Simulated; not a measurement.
# Cs4P6, BLYP: a self-consistent calculation at fixed positions

Program: an electronic-structure code (development build), plane waves with its own PAW datasets. The cell is a known structure type with other elements put in, then strained and with its atoms displaced. It was generated, and needn't be a real material.

## Input

Lengths are in Å, energies in eV and positions fractional. Keys for the starting density, mixing and convergence are left out.

```yaml
crystal:
  lattice:
    - [-4.723567, -0.213589, 4.418644]
    - [4.794998, 0.188178, 4.495078]
    - [0.340531, 7.174419, 4.436232]
  atoms:
    - { symbol: Cs, position: [0.704656, 0.269264, 0.01595] }
    - { symbol: Cs, position: [0.256147, 0.714602, 0.004688] }
    - { symbol: Cs, position: [0.765922, 0.246024, 0.495287] }
    - { symbol: Cs, position: [0.253326, 0.768657, 0.508855] }
    - { symbol: P, position: [0.155907, 0.146176, 0.138677] }
    - { symbol: P, position: [0.270397, 0.289397, 0.847559] }
    - { symbol: P, position: [0.892855, 0.878477, 0.843165] }
    - { symbol: P, position: [0.719433, 0.73031, 0.15065] }
    - { symbol: P, position: [0.847234, 0.856008, 0.30543] }
    - { symbol: P, position: [0.154305, 0.150822, 0.705721] }
kpoints:
  mp_grid: { grid: [3, 3, 3], shift: [0.0, 0.0, 0.0] }
magnetization:
  spin_polarized: false
scf:
  occupations: { method: fermi_dirac }
  lower_state_search: "off"
hamiltonian:
  pseudopotentials: { kind: paw }
  xc: blyp
basis:
  ecutwfc: 420
```

## Result

- Free energy: -27318.9694 eV per cell, -2731.8969 eV per atom (its zero depends on the PAW datasets)
- Energy extrapolated to zero smearing: -27318.9674 eV per cell
- Valence electrons: 66
- k-points at the start of the run: 14
- Spin: not polarised

Electrons near each atom are the smooth valence density's integral over a sphere (radii in Å: Cs 1.40, P 1.39). The spheres may overlap, only waves up to 11 Å⁻¹ are summed, and the values aren't ionic charges.

| Atom | Electrons |
|---|---|
| Cs 1 | 6.75 |
| Cs 2 | 6.76 |
| Cs 3 | 6.72 |
| Cs 4 | 6.72 |
| P 5 | 4.76 |
| P 6 | 4.98 |
| P 7 | 4.89 |
| P 8 | 4.75 |
| P 9 | 4.71 |
| P 10 | 5.05 |

Long-wave Fourier components of the smooth valence density, as its integral over the cell times exp(-iG·r), in electrons:

| h k l | d, Å | Re | Im |
|---|---|---|---|
| 0 0 1 | 7.168 | 7.44 | -0.37 |
| 0 1 1 | 6.083 | 4.26 | -0.41 |
| 1 0 0 | 6.020 | 6.94 | -1.14 |
| 0 1 0 | 5.842 | 7.10 | -0.53 |
| 1 0 1 | 5.746 | 7.15 | 0.04 |
| 1 -1 0 | 4.746 | -1.38 | -0.38 |
| 1 1 1 | 4.456 | -4.43 | 3.09 |
| 1 -1 -1 | 4.121 | 5.41 | -1.55 |
| 0 1 2 | 3.963 | -5.81 | 0.10 |
| 1 0 -1 | 3.958 | -7.64 | -1.83 |
| 1 -1 1 | 3.812 | 5.02 | 0.02 |
| 1 1 0 | 3.796 | 9.88 | 0.95 |
| 1 1 2 | 3.773 | 10.4 | -0.03 |
| 0 1 -1 | 3.766 | -6.10 | -0.59 |

This state isn't known to be the ground state.
